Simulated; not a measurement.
# GaNb4Se8, a composed functional: a self-consistent calculation at fixed positions

Program: an electronic-structure code (development build), plane waves with its own PAW datasets. The cell is a known structure type with other elements put in, at an estimated volume. It was generated, and needn't be a real material.

## Input

Lengths are in Å, energies in eV and positions fractional. Keys for the starting density, mixing and convergence are left out.

```yaml
crystal:
  lattice:
    - [0.0, 5.172652, 5.172652]
    - [5.172652, 0.0, 5.172652]
    - [5.172652, 5.172652, 0.0]
  atoms:
    - { symbol: Ga, position: [0.0, 0.0, 0.0] }
    - { symbol: Nb, position: [0.60535, 0.60535, 0.60535] }
    - { symbol: Nb, position: [0.18395, 0.60535, 0.60535] }
    - { symbol: Nb, position: [0.60535, 0.60535, 0.18395] }
    - { symbol: Nb, position: [0.60535, 0.18395, 0.60535] }
    - { symbol: Se, position: [0.36717, 0.36717, 0.36717] }
    - { symbol: Se, position: [0.89849, 0.36717, 0.36717] }
    - { symbol: Se, position: [0.36717, 0.36717, 0.89849] }
    - { symbol: Se, position: [0.36717, 0.89849, 0.36717] }
    - { symbol: Se, position: [0.86705, 0.86705, 0.86705] }
    - { symbol: Se, position: [0.39885, 0.86705, 0.86705] }
    - { symbol: Se, position: [0.86705, 0.86705, 0.39885] }
    - { symbol: Se, position: [0.86705, 0.39885, 0.86705] }
kpoints:
  mp_grid: { grid: [3, 3, 3], shift: [0.0, 0.0, 0.0] }
magnetization:
  spin_polarized: false
scf:
  occupations: { method: fermi_dirac, width: 0.1256 }
  lower_state_search: "off"
hamiltonian:
  pseudopotentials: { kind: paw }
  xc:
    exchange: { pbe: { weight: 1.0, kappa: 0.47, mu: 0.1054 } }
    correlation: { pbe: { weight: 1.0, beta: 0.0452 } }
basis:
  ecutwfc: 420
```

## Result

- Free energy: -64965.1814 eV per cell, -4997.3216 eV per atom (its zero depends on the PAW datasets)
- Energy extrapolated to zero smearing: -64965.0239 eV per cell
- Valence electrons: 193
- k-points at the start of the run: 4
- Spin: not polarised

Electrons near each atom are the smooth valence density's integral over a sphere (radii in Å: Ga 1.40, Nb 1.40, Se 1.40). The spheres may overlap, only waves up to 11 Å⁻¹ are summed, and the values aren't ionic charges.

| Atom | Electrons |
|---|---|
| Ga 1 | 12.29 |
| Nb 2 | 11.48 |
| Nb 3 | 11.48 |
| Nb 4 | 11.48 |
| Nb 5 | 11.48 |
| Se 6 | 15.25 |
| Se 7 | 15.25 |
| Se 8 | 15.25 |
| Se 9 | 15.25 |
| Se 10 | 15.15 |
| Se 11 | 15.15 |
| Se 12 | 15.15 |
| Se 13 | 15.15 |

Long-wave Fourier components of the smooth valence density, as its integral over the cell times exp(-iG·r), in electrons:

| h k l | d, Å | Re | Im |
|---|---|---|---|
| 0 0 1 | 5.973 | -9.69 | 9.97 |
| 0 1 0 | 5.973 | -9.69 | 9.97 |
| 1 0 0 | 5.973 | -9.69 | 9.97 |
| 1 1 1 | 5.973 | -9.69 | -9.97 |
| 0 1 1 | 5.173 | 10.3 | 0.00 |
| 1 0 1 | 5.173 | 10.3 | 0.00 |
| 1 1 0 | 5.173 | 10.3 | 0.00 |
| 0 1 -1 | 3.658 | 12.7 | 0.00 |
| 1 0 -1 | 3.658 | 12.7 | 0.00 |
| 1 1 2 | 3.658 | 12.7 | 0.00 |
| 1 2 1 | 3.658 | 12.7 | 0.00 |
| 1 -1 0 | 3.658 | 12.7 | 0.00 |
| 2 1 1 | 3.658 | 12.7 | 0.00 |
| 0 1 2 | 3.119 | 16.2 | 9.73 |

This state isn't known to be the ground state.
